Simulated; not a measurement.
# Fe2N4C2, PBE: a self-consistent calculation at fixed positions

Program: an electronic-structure code (development build), plane waves with its own PAW datasets. The cell matches entry 7054164 of the Crystallography Open Database, at 1.003 times its volume per atom.

## Input

Lengths are in Å, energies in eV and positions fractional. Keys for the starting density, mixing and convergence are left out.

```yaml
crystal:
  lattice:
    - [3.27233415, 0.0, 0.0]
    - [-1.63616707, 2.83392406, 0.0]
    - [0.0, 0.0, 9.41067603]
  atoms:
    - { symbol: Fe, position: [0.0, 0.0, 0.5], spin: 4, spin_axis: [0.44721, 0.0, 0.89443] }
    - { symbol: Fe, position: [0.0, 0.0, 0.0], spin: 4, spin_axis: [0.44721, 0.0, -0.89443] }
    - { symbol: "N", position: [0.6667, 0.3333, 0.3795] }
    - { symbol: "N", position: [0.3334, 0.6667, 0.8795] }
    - { symbol: "N", position: [0.6667, 0.3333, 0.1205] }
    - { symbol: "N", position: [0.3333, 0.6666, 0.6205] }
    - { symbol: C, position: [0.6667, 0.3333, 0.25] }
    - { symbol: C, position: [0.3334, 0.6667, 0.75] }
kpoints:
  mp_grid: { grid: [6, 6, 2], shift: [0.0, 0.0, 0.5] }
magnetization:
  noncollinear: true
  spin_orbit: false
scf:
  occupations: { method: fermi_dirac }
hamiltonian:
  pseudopotentials: { kind: paw }
  xc: pbe
basis:
  ecutwfc: 420
```

## Result

- Free energy: -10997.0033 eV per cell, -1374.6254 eV per atom (its zero depends on the PAW datasets)
- Energy extrapolated to zero smearing: -10996.9231 eV per cell
- Valence electrons: 60
- k-points at the start of the run: 36
- Spin: spinor wavefunctions
- Total spin moment of the cell: about (0.0, 0.0, 0.0) μB

Electrons near each atom are the smooth valence density's integral over a sphere (radii in Å: Fe 1.40, N 1.02, C 1.06). The spheres may overlap, only waves up to 11 Å⁻¹ are summed, and the values aren't ionic charges. The spin moments are the program's own, under a smooth weight round each atom that overlaps its neighbours', so an atom can show some of a neighbour's spin and they needn't add up to the total.

| Atom | Electrons | Spin moment (x, y, z), μB |
|---|---|---|
| Fe 1 | 15.31 | 0.00, 0.00, 3.22 |
| Fe 2 | 15.31 | 0.00, 0.00, -3.22 |
| N 3 | 5.38 | 0.00, 0.00, 0.19 |
| N 4 | 5.38 | 0.00, 0.00, -0.19 |
| N 5 | 5.38 | 0.00, 0.00, -0.19 |
| N 6 | 5.38 | 0.00, 0.00, 0.19 |
| C 7 | 5.31 | 0.00, 0.00, 0.00 |
| C 8 | 5.31 | 0.00, 0.00, 0.00 |

Long-wave Fourier components of the smooth valence density, as the integral over the cell of the density times exp(-iG·r), in electrons:

| h k l | d, Å | Re | Im |
|---|---|---|---|
| 0 0 2 | 4.705 | 22.2 | 0.00 |
| 1 0 0 | 2.834 | 13.4 | 0.00 |
| 1 -1 0 | 2.834 | 13.4 | 0.00 |
| 0 1 0 | 2.834 | 13.4 | 0.00 |
| 1 0 1 | 2.714 | 10.8 | 0.00 |
| 1 0 -1 | 2.714 | -10.8 | 0.00 |
| 1 -1 1 | 2.714 | -10.8 | 0.00 |
| 1 -1 -1 | 2.714 | 10.8 | 0.00 |
| 0 1 1 | 2.714 | -10.8 | 0.00 |
| 0 1 -1 | 2.714 | 10.8 | 0.00 |
| 1 0 2 | 2.428 | 21.2 | 0.00 |
| 1 0 -2 | 2.428 | 21.2 | 0.00 |
| 1 -1 2 | 2.428 | 21.2 | 0.00 |
| 1 -1 -2 | 2.428 | 21.2 | 0.00 |

This state isn't known to be the ground state.
